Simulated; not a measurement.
# Y4Re4Pb2, r2SCANh: a self-consistent calculation at fixed positions

Program: an electronic-structure code (development build), plane waves with its own PAW datasets. The cell is a known structure type with other elements put in, at an estimated volume. It was generated, and needn't be a real material.

## Input

Lengths are in Å, energies in eV and positions fractional. Keys for the starting density, mixing and convergence are left out.

```yaml
crystal:
  lattice:
    - [7.690367, 0.0, 0.0]
    - [0.0, 7.690367, 0.0]
    - [0.0, 0.0, 3.660842]
  atoms:
    - { symbol: "Y", position: [0.1734, 0.6734, 0.5] }
    - { symbol: "Y", position: [0.3266, 0.1734, 0.5] }
    - { symbol: "Y", position: [0.8266, 0.3266, 0.5] }
    - { symbol: "Y", position: [0.6734, 0.8266, 0.5] }
    - { symbol: Re, position: [0.3749, 0.8749, 0.0] }
    - { symbol: Re, position: [0.1251, 0.3749, 0.0] }
    - { symbol: Re, position: [0.6251, 0.1251, 0.0] }
    - { symbol: Re, position: [0.8749, 0.6251, 0.0] }
    - { symbol: Pb, position: [0.0, 0.0, 0.0] }
    - { symbol: Pb, position: [0.5, 0.5, 0.0] }
kpoints:
  mp_grid: { grid: [1, 1, 3], shift: [0, 0, 0] }
magnetization:
  spin_polarized: false
scf:
  occupations: { method: fermi_dirac, width: 0.1378 }
hamiltonian:
  pseudopotentials: { kind: paw }
  xc: r2scanh
basis:
  ecutwfc: 500
```

## Result

The hybrid ran on the mesh above. Its free energy and density were then corrected to a 3×3×5 mesh, by adding the change that an r2SCAN run showed between the two meshes.

- Free energy: -82789.9511 eV per cell, -8278.9951 eV per atom (its zero depends on the PAW datasets)
- Valence electrons: 132
- k-points at the start of the run: 2
- Spin: not polarised

Electrons near each atom are the smooth valence density's integral over a sphere (radii in Å: Y 1.40, Re 1.40, Pb 1.40). The spheres may overlap, only waves up to 11 Å⁻¹ are summed, and the values aren't ionic charges.

| Atom | Electrons |
|---|---|
| Y 1 | 9.09 |
| Y 2 | 9.09 |
| Y 3 | 9.09 |
| Y 4 | 9.09 |
| Re 5 | 13.67 |
| Re 6 | 13.67 |
| Re 7 | 13.67 |
| Re 8 | 13.67 |
| Pb 9 | 12.14 |
| Pb 10 | 12.14 |

Long-wave Fourier components of the smooth valence density, as its integral over the cell times exp(-iG·r), in electrons:

| h k l | d, Å | Re | Im |
|---|---|---|---|
| 1 1 0 | 5.438 | -9.55 | 0.00 |
| 1 -1 0 | 5.438 | -9.55 | 0.00 |
| 0 2 0 | 3.845 | 3.18 | 0.00 |
| 2 0 0 | 3.845 | 3.18 | 0.00 |
| 0 0 1 | 3.661 | 31.8 | 0.00 |
| 1 2 0 | 3.439 | 9.11 | 0.00 |
| 1 -2 0 | 3.439 | -9.11 | 0.00 |
| 2 1 0 | 3.439 | -9.11 | 0.00 |
| 2 -1 0 | 3.439 | 9.11 | 0.00 |
| 1 1 1 | 3.037 | 3.17 | 0.00 |
| 1 1 -1 | 3.037 | 3.17 | 0.00 |
| 1 -1 1 | 3.037 | 3.17 | 0.00 |
| 1 -1 -1 | 3.037 | 3.17 | 0.00 |
| 2 2 0 | 2.719 | 19.5 | 0.00 |

This state isn't known to be the ground state.
